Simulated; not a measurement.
# O8V2Yb2, PBE: a self-consistent calculation at fixed positions

Program: an electronic-structure code (development build), plane waves with its own PAW datasets. The cell matches entry 1527818 of the Crystallography Open Database, at 1.025 times its volume per atom.

## Input

Lengths are in Å, energies in eV and positions fractional. Keys for the starting density, mixing and convergence are left out.

```yaml
crystal:
  lattice:
    - [-3.548629, 3.548629, 3.140335]
    - [3.548629, -3.548629, 3.140335]
    - [3.548629, 3.548629, -3.140335]
  atoms:
    - { symbol: O, position: [0.54, 0.35, 0.19] }
    - { symbol: O, position: [0.1, 0.41, 0.31] }
    - { symbol: O, position: [0.16, 0.35, 0.81] }
    - { symbol: O, position: [0.1, 0.79, 0.69] }
    - { symbol: O, position: [0.21, 0.9, 0.31] }
    - { symbol: O, position: [0.65, 0.46, 0.81] }
    - { symbol: O, position: [0.59, 0.9, 0.69] }
    - { symbol: O, position: [0.65, 0.84, 0.19] }
    - { symbol: V, position: [0.5, 0.5, 0.0] }
    - { symbol: V, position: [0.25, 0.75, 0.5] }
    - { symbol: Yb, position: [0.0, 0.0, 0.0] }
    - { symbol: Yb, position: [0.75, 0.25, 0.5] }
kpoints:
  mp_grid: { grid: [4, 4, 4], shift: [0.0, 0.0, 0.0] }
magnetization:
  spin_polarized: false
scf:
  occupations: { method: fermi_dirac }
  lower_state_search: "off"
hamiltonian:
  pseudopotentials: { kind: paw }
  xc: pbe
basis:
  ecutwfc: 420
```

## Result

- Free energy: -37966.0712 eV per cell, -3163.8393 eV per atom (its zero depends on the PAW datasets)
- Energy extrapolated to zero smearing: -37965.7564 eV per cell
- Valence electrons: 122
- k-points at the start of the run: 13
- Spin: not polarised

Electrons near each atom are the smooth valence density's integral over a sphere (radii in Å: O 0.95, V 1.40, Yb 1.40). The spheres may overlap, only waves up to 11 Å⁻¹ are summed, and the values aren't ionic charges.

| Atom | Electrons |
|---|---|
| O 1 | 5.78 |
| O 2 | 5.78 |
| O 3 | 5.78 |
| O 4 | 5.78 |
| O 5 | 5.78 |
| O 6 | 5.78 |
| O 7 | 5.78 |
| O 8 | 5.78 |
| V 9 | 15.89 |
| V 10 | 15.89 |
| Yb 11 | 21.93 |
| Yb 12 | 21.93 |

Long-wave Fourier components of the smooth valence density, as its integral over the cell times exp(-iG·r), in electrons:

| h k l | d, Å | Re | Im |
|---|---|---|---|
| 0 1 0 | 4.703 | 6.30 | -6.30 |
| 0 1 -1 | 4.703 | 6.30 | 6.30 |
| 1 0 0 | 4.703 | 6.30 | 6.30 |
| 1 0 -1 | 4.703 | 6.30 | -6.30 |
| 1 -1 1 | 3.549 | 59.0 | 0.00 |
| 1 -1 -1 | 3.549 | 59.0 | 0.00 |
| 0 1 1 | 2.833 | 2.05 | 2.05 |
| 0 1 -2 | 2.833 | 2.05 | -2.05 |
| 1 0 1 | 2.833 | 2.05 | -2.05 |
| 1 0 -2 | 2.833 | 2.05 | 2.05 |
| 1 -2 0 | 2.833 | 2.05 | -2.05 |
| 1 -2 1 | 2.833 | 2.05 | 2.05 |
| 2 -1 0 | 2.833 | 2.05 | -2.05 |
| 2 -1 -1 | 2.833 | 2.05 | 2.05 |

This state isn't known to be the ground state.
